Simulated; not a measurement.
# Mn2F6K2, a composed functional: a self-consistent calculation at fixed positions

Program: an electronic-structure code (development build), plane waves with its own PAW datasets. The cell is strained, with displaced atoms. It was generated, and needn't be a real material.

## Input

Lengths are in Å, energies in eV and positions fractional. Keys for the starting density, mixing and convergence are left out.

```yaml
crystal:
  lattice:
    - [4.360867, -0.010735, -4.196294]
    - [-0.005204, 4.315269, 0.005531]
    - [4.295466, 0.000327, 4.130893]
  atoms:
    - { symbol: Mn, position: [0.983453, 0.481163, 0.48419] }
    - { symbol: Mn, position: [0.504102, 0.486186, 0.987964] }
    - { symbol: F, position: [0.226578, 0.47845, 0.746481] }
    - { symbol: F, position: [0.74467, 0.501181, 0.243943] }
    - { symbol: F, position: [0.008771, 0.998943, 0.489913] }
    - { symbol: F, position: [0.493789, 0.988846, 0.98479] }
    - { symbol: F, position: [0.241792, 0.514461, 0.228529] }
    - { symbol: F, position: [0.754774, 0.474188, 0.750949] }
    - { symbol: K, position: [0.006844, 0.01426, 0.011825] }
    - { symbol: K, position: [0.509039, 0.012089, 0.484378] }
kpoints:
  mp_grid: { grid: [3, 4, 3], shift: [0.5, 0.0, 0.5] }
magnetization:
  spin_polarized: false
scf:
  occupations: { method: fermi_dirac }
  lower_state_search: "off"
hamiltonian:
  pseudopotentials: { kind: paw }
  xc: { exchange: pbe, correlation: lda }
basis:
  ecutwfc: 420
```

## Result

- Free energy: -15878.6249 eV per cell, -1587.8625 eV per atom (its zero depends on the PAW datasets)
- Energy extrapolated to zero smearing: -15878.4084 eV per cell
- Valence electrons: 90
- k-points at the start of the run: 19
- Spin: not polarised

Electrons near each atom are the smooth valence density's integral over a sphere (radii in Å: Mn 1.40, F 0.96, K 1.40). The spheres may overlap, only waves up to 11 Å⁻¹ are summed, and the values aren't ionic charges.

| Atom | Electrons |
|---|---|
| Mn 1 | 14.18 |
| Mn 2 | 14.16 |
| F 3 | 6.68 |
| F 4 | 6.70 |
| F 5 | 6.69 |
| F 6 | 6.69 |
| F 7 | 6.70 |
| F 8 | 6.71 |
| K 9 | 7.82 |
| K 10 | 7.81 |

Long-wave Fourier components of the smooth valence density, as its integral over the cell times exp(-iG·r), in electrons:

| h k l | d, Å | Re | Im |
|---|---|---|---|
| 1 0 0 | 6.047 | 1.26 | 1.21 |
| 0 0 1 | 5.955 | 1.09 | -1.29 |
| 1 0 1 | 4.328 | -23.7 | -3.88 |
| 0 1 0 | 4.315 | -23.7 | -4.34 |
| 1 0 -1 | 4.163 | -23.7 | 0.04 |
| 1 -1 0 | 3.518 | -1.88 | -1.05 |
| 1 1 0 | 3.507 | -0.19 | -2.89 |
| 0 1 1 | 3.495 | 1.16 | 0.25 |
| 0 1 -1 | 3.494 | -3.16 | 1.22 |
| 1 -1 1 | 3.059 | 19.6 | 0.39 |
| 1 1 1 | 3.052 | 19.5 | 1.48 |
| 2 0 0 | 3.024 | 19.8 | -1.81 |
| 1 -1 -1 | 3.000 | 19.6 | -0.58 |
| 1 1 -1 | 2.992 | 19.5 | 1.78 |

This state isn't known to be the ground state.
